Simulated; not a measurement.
# Si2Ni2Pr, PBEsol: a self-consistent calculation at fixed positions

Program: an electronic-structure code (development build), plane waves with its own PAW datasets. The cell matches entry 1526935 of the Crystallography Open Database, at 1.020 times its volume per atom.

## Input

Lengths are in Å, energies in eV and positions fractional. Keys for the starting density, mixing and convergence are left out.

```yaml
crystal:
  lattice:
    - [0.0, 4.073247, 0.0]
    - [4.073247, 0.0, 0.0]
    - [2.036623, 2.036623, -4.844215]
  atoms:
    - { symbol: Si, position: [0.3708, 0.3708, 0.2584] }
    - { symbol: Si, position: [0.6292, 0.6292, 0.7416] }
    - { symbol: Ni, position: [0.25, 0.75, 0.5] }
    - { symbol: Ni, position: [0.75, 0.25, 0.5] }
    - { symbol: Pr, position: [0.0, 0.0, 0.0] }
kpoints:
  mp_grid: { grid: [5, 5, 4], shift: [0.0, 0.0, 0.5] }
magnetization:
  spin_polarized: false
scf:
  occupations: { method: fermi_dirac, width: 0.0822 }
  lower_state_search: "off"
hamiltonian:
  pseudopotentials: { kind: paw }
  xc: pbesol
basis:
  ecutwfc: 420
```

## Result

- Free energy: -19698.1546 eV per cell, -3939.6309 eV per atom (its zero depends on the PAW datasets)
- Energy extrapolated to zero smearing: -19697.9941 eV per cell
- Valence electrons: 57
- k-points at the start of the run: 30
- Spin: not polarised

Electrons near each atom are the smooth valence density's integral over a sphere (radii in Å: Si 1.40, Ni 1.38, Pr 1.40). The spheres may overlap, only waves up to 11 Å⁻¹ are summed, and the values aren't ionic charges.

| Atom | Electrons |
|---|---|
| Si 1 | 3.57 |
| Si 2 | 3.57 |
| Ni 3 | 17.87 |
| Ni 4 | 17.87 |
| Pr 5 | 10.44 |

Long-wave Fourier components of the smooth valence density, as its integral over the cell times exp(-iG·r), in electrons:

| h k l | d, Å | Re | Im |
|---|---|---|---|
| 0 0 1 | 4.844 | -23.2 | 0.00 |
| 0 1 0 | 3.755 | 4.87 | 0.00 |
| 0 1 1 | 3.755 | 4.87 | 0.00 |
| 1 0 0 | 3.755 | 4.87 | 0.00 |
| 1 0 1 | 3.755 | 4.87 | 0.00 |
| 1 1 1 | 2.880 | -19.7 | 0.00 |
| 1 -1 0 | 2.880 | -19.7 | 0.00 |
| 0 1 2 | 2.531 | 5.03 | 0.00 |
| 0 1 -1 | 2.531 | 5.03 | 0.00 |
| 1 0 2 | 2.531 | 5.03 | 0.00 |
| 1 0 -1 | 2.531 | 5.03 | 0.00 |
| 1 1 0 | 2.476 | 28.4 | 0.00 |
| 1 1 2 | 2.476 | 28.4 | 0.00 |
| 1 -1 1 | 2.476 | 28.4 | 0.00 |

This state isn't known to be the ground state.
